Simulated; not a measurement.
# Tl4Lu, r2SCAN: a self-consistent calculation at fixed positions

Program: an electronic-structure code (development build), plane waves with its own PAW datasets. The cell is a known structure type with other elements put in, then strained and with its atoms displaced. It was generated, and needn't be a real material.

## Input

Lengths are in Å, energies in eV and positions fractional. Keys for the starting density, mixing and convergence are left out.

```yaml
crystal:
  lattice:
    - [-0.181989, -0.101494, 4.724307]
    - [3.690119, -3.83746, 2.297596]
    - [3.737355, 3.702707, -2.589507]
  atoms:
    - { symbol: Tl, position: [0.383809, 0.81432, 0.610743] }
    - { symbol: Tl, position: [0.186781, 0.39445, 0.796645] }
    - { symbol: Tl, position: [0.609761, 0.202905, 0.427366] }
    - { symbol: Tl, position: [0.82322, 0.578799, 0.185457] }
    - { symbol: Lu, position: [0.970622, 0.002358, 0.009935] }
kpoints:
  mp_grid: { grid: [5, 4, 4], shift: [0.5, 0.5, 0.5] }
magnetization:
  spin_polarized: false
scf:
  occupations: { method: fermi_dirac }
  lower_state_search: "off"
hamiltonian:
  pseudopotentials: { kind: paw }
  xc: r2scan
basis:
  ecutwfc: 500
```

## Result

- Free energy: -60578.1284 eV per cell, -12115.6257 eV per atom (its zero depends on the PAW datasets)
- Energy extrapolated to zero smearing: -60578.0842 eV per cell
- Valence electrons: 77
- k-points at the start of the run: 40
- Spin: not polarised

Electrons near each atom are the smooth valence density's integral over a sphere (radii in Å: Tl 1.40, Lu 1.40). The spheres may overlap, only waves up to 11 Å⁻¹ are summed, and the values aren't ionic charges.

| Atom | Electrons |
|---|---|
| Tl 1 | 11.37 |
| Tl 2 | 11.36 |
| Tl 3 | 11.36 |
| Tl 4 | 11.36 |
| Lu 5 | 22.75 |

Long-wave Fourier components of the smooth valence density, as its integral over the cell times exp(-iG·r), in electrons:

| h k l | d, Å | Re | Im |
|---|---|---|---|
| 0 1 0 | 5.350 | 11.4 | -2.17 |
| 0 0 1 | 5.146 | 11.3 | 1.11 |
| 1 0 -1 | 4.125 | 11.4 | 6.74 |
| 1 1 -1 | 4.062 | 8.62 | 3.32 |
| 1 0 0 | 3.898 | 13.1 | 3.11 |
| 1 1 0 | 3.840 | 10.5 | 2.32 |
| 0 1 -1 | 3.715 | 9.28 | 0.76 |
| 0 1 1 | 3.703 | 9.49 | 1.38 |
| 1 -1 -1 | 2.808 | 40.9 | 4.60 |
| 1 0 -2 | 2.803 | 7.70 | 7.62 |
| 1 1 -2 | 2.786 | 40.6 | 6.57 |
| 1 2 -1 | 2.749 | 9.78 | 3.48 |
| 1 -1 0 | 2.736 | 6.86 | 2.18 |
| 1 2 0 | 2.675 | 39.7 | 3.03 |

This state isn't known to be the ground state.
